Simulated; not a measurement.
# Ge2Ag2La2, r2SCAN: a self-consistent calculation at fixed positions

Program: an electronic-structure code (development build), plane waves with its own PAW datasets. The cell is disordered. It was generated, and needn't be a real material.

## Input

Lengths are in Å, energies in eV and positions fractional. Keys for the starting density, mixing and convergence are left out.

```yaml
crystal:
  lattice:
    - [6.025219, 1.053273, -0.282904]
    - [-0.470285, 5.52999, -0.989093]
    - [0.33729, -0.083462, 4.479762]
  atoms:
    - { symbol: Ge, position: [0.423043, 0.897829, 0.652377] }
    - { symbol: Ge, position: [0.329466, 0.604462, 0.133649] }
    - { symbol: Ag, position: [0.74242, 0.429624, 0.069254] }
    - { symbol: Ag, position: [0.491628, 0.427438, 0.583058] }
    - { symbol: La, position: [0.941646, 0.72977, 0.633094] }
    - { symbol: La, position: [0.156937, 0.125444, 0.219431] }
kpoints:
  mp_grid: { grid: [3, 4, 4], shift: [0.5, 0.0, 0.0] }
magnetization:
  spin_polarized: false
scf:
  occupations: { method: fermi_dirac }
  lower_state_search: "off"
hamiltonian:
  pseudopotentials: { kind: paw }
  xc: r2scan
basis:
  ecutwfc: 500
```

## Result

- Free energy: -36343.5501 eV per cell, -6057.2583 eV per atom (its zero depends on the PAW datasets)
- Energy extrapolated to zero smearing: -36343.4931 eV per cell
- Valence electrons: 88
- k-points at the start of the run: 26
- Spin: not polarised

Electrons near each atom are the smooth valence density's integral over a sphere (radii in Å: Ge 1.40, Ag 1.40, La 1.40). The spheres may overlap, only waves up to 11 Å⁻¹ are summed, and the values aren't ionic charges.

| Atom | Electrons |
|---|---|
| Ge 1 | 12.99 |
| Ge 2 | 13.09 |
| Ag 3 | 18.18 |
| Ag 4 | 18.27 |
| La 5 | 8.24 |
| La 6 | 8.30 |

Long-wave Fourier components of the smooth valence density, as the integral over the cell of the density times exp(-iG·r), in electrons:

| h k l | d, Å | Re | Im |
|---|---|---|---|
| 1 0 0 | 6.090 | -22.8 | -4.76 |
| 0 1 0 | 5.495 | -25.4 | 2.62 |
| 0 0 1 | 4.399 | -1.38 | 0.46 |
| 1 1 0 | 4.303 | 21.9 | -12.6 |
| 1 -1 0 | 3.888 | 1.99 | -13.5 |
| 0 1 -1 | 3.834 | -2.43 | -12.3 |
| 1 0 1 | 3.644 | 8.80 | -1.94 |
| 1 0 -1 | 3.493 | 13.1 | 17.6 |
| 1 1 -1 | 3.293 | 10.6 | -3.99 |
| 1 -1 1 | 3.199 | -4.54 | -0.21 |
| 0 1 1 | 3.138 | -15.4 | 5.43 |
| 2 0 0 | 3.045 | 1.43 | 15.1 |
| 1 1 1 | 2.897 | 1.44 | -17.8 |
| 2 1 0 | 2.786 | -6.68 | 0.47 |

This state isn't known to be the ground state.
